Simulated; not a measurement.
# HfO2F6, r2SCAN: a self-consistent calculation at fixed positions

Program: an electronic-structure code (development build), plane waves with its own PAW datasets. The cell is a known structure type with other elements put in, at an estimated volume. It was generated, and needn't be a real material.

## Input

Lengths are in Å, energies in eV and positions fractional. Keys for the starting density, mixing and convergence are left out.

```yaml
crystal:
  lattice:
    - [2.440874, 4.227715, 0.0]
    - [-2.440874, 4.227715, 0.0]
    - [0.0, 0.0, 4.558019]
  atoms:
    - { symbol: Hf, position: [0.0, 0.0, 0.0] }
    - { symbol: O, position: [0.3333, 0.3334, 0.5] }
    - { symbol: O, position: [0.6667, 0.6666, 0.5] }
    - { symbol: F, position: [0.0, 0.3278, 0.2554] }
    - { symbol: F, position: [0.6722, 0.0, 0.2554] }
    - { symbol: F, position: [0.3278, 0.6722, 0.2554] }
    - { symbol: F, position: [0.6722, 0.3278, 0.7446] }
    - { symbol: F, position: [0.3278, 0.0, 0.7446] }
    - { symbol: F, position: [0.0, 0.6722, 0.7446] }
kpoints:
  mp_grid: { grid: [4, 4, 4], shift: [0.0, 0.0, 0.5] }
magnetization:
  spin_polarized: false
scf:
  occupations: { method: fermi_dirac, width: 0.0223 }
  lower_state_search: "off"
hamiltonian:
  pseudopotentials: { kind: paw }
  xc: r2scan
basis:
  ecutwfc: 500
```

## Result

- Free energy: -21714.8933 eV per cell, -2412.7659 eV per atom (its zero depends on the PAW datasets)
- Energy extrapolated to zero smearing: -21714.8844 eV per cell
- Valence electrons: 80
- k-points at the start of the run: 20
- Spin: not polarised

Electrons near each atom are the smooth valence density's integral over a sphere (radii in Å: Hf 1.40, O 0.95, F 0.96). The spheres may overlap, only waves up to 11 Å⁻¹ are summed, and the values aren't ionic charges.

| Atom | Electrons |
|---|---|
| Hf 1 | 24.66 |
| O 2 | 5.11 |
| O 3 | 5.11 |
| F 4 | 6.70 |
| F 5 | 6.70 |
| F 6 | 6.70 |
| F 7 | 6.70 |
| F 8 | 6.70 |
| F 9 | 6.70 |

Long-wave Fourier components of the smooth valence density, as its integral over the cell times exp(-iG·r), in electrons:

| h k l | d, Å | Re | Im |
|---|---|---|---|
| 0 0 1 | 4.558 | 9.63 | 0.00 |
| 0 1 0 | 4.228 | 16.3 | 0.00 |
| 1 0 0 | 4.228 | 16.3 | 0.00 |
| 1 1 0 | 4.228 | 16.3 | 0.00 |
| 0 1 1 | 3.100 | 21.9 | 0.00 |
| 0 1 -1 | 3.100 | 21.9 | 0.00 |
| 1 0 1 | 3.100 | 21.9 | 0.00 |
| 1 0 -1 | 3.100 | 21.9 | 0.00 |
| 1 1 1 | 3.100 | 21.9 | 0.00 |
| 1 1 -1 | 3.100 | 21.9 | 0.00 |
| 1 2 0 | 2.441 | 7.75 | 0.00 |
| 1 -1 0 | 2.441 | 7.75 | 0.00 |
| 2 1 0 | 2.441 | 7.75 | 0.00 |
| 0 0 2 | 2.279 | -6.38 | 0.00 |

This state isn't known to be the ground state.
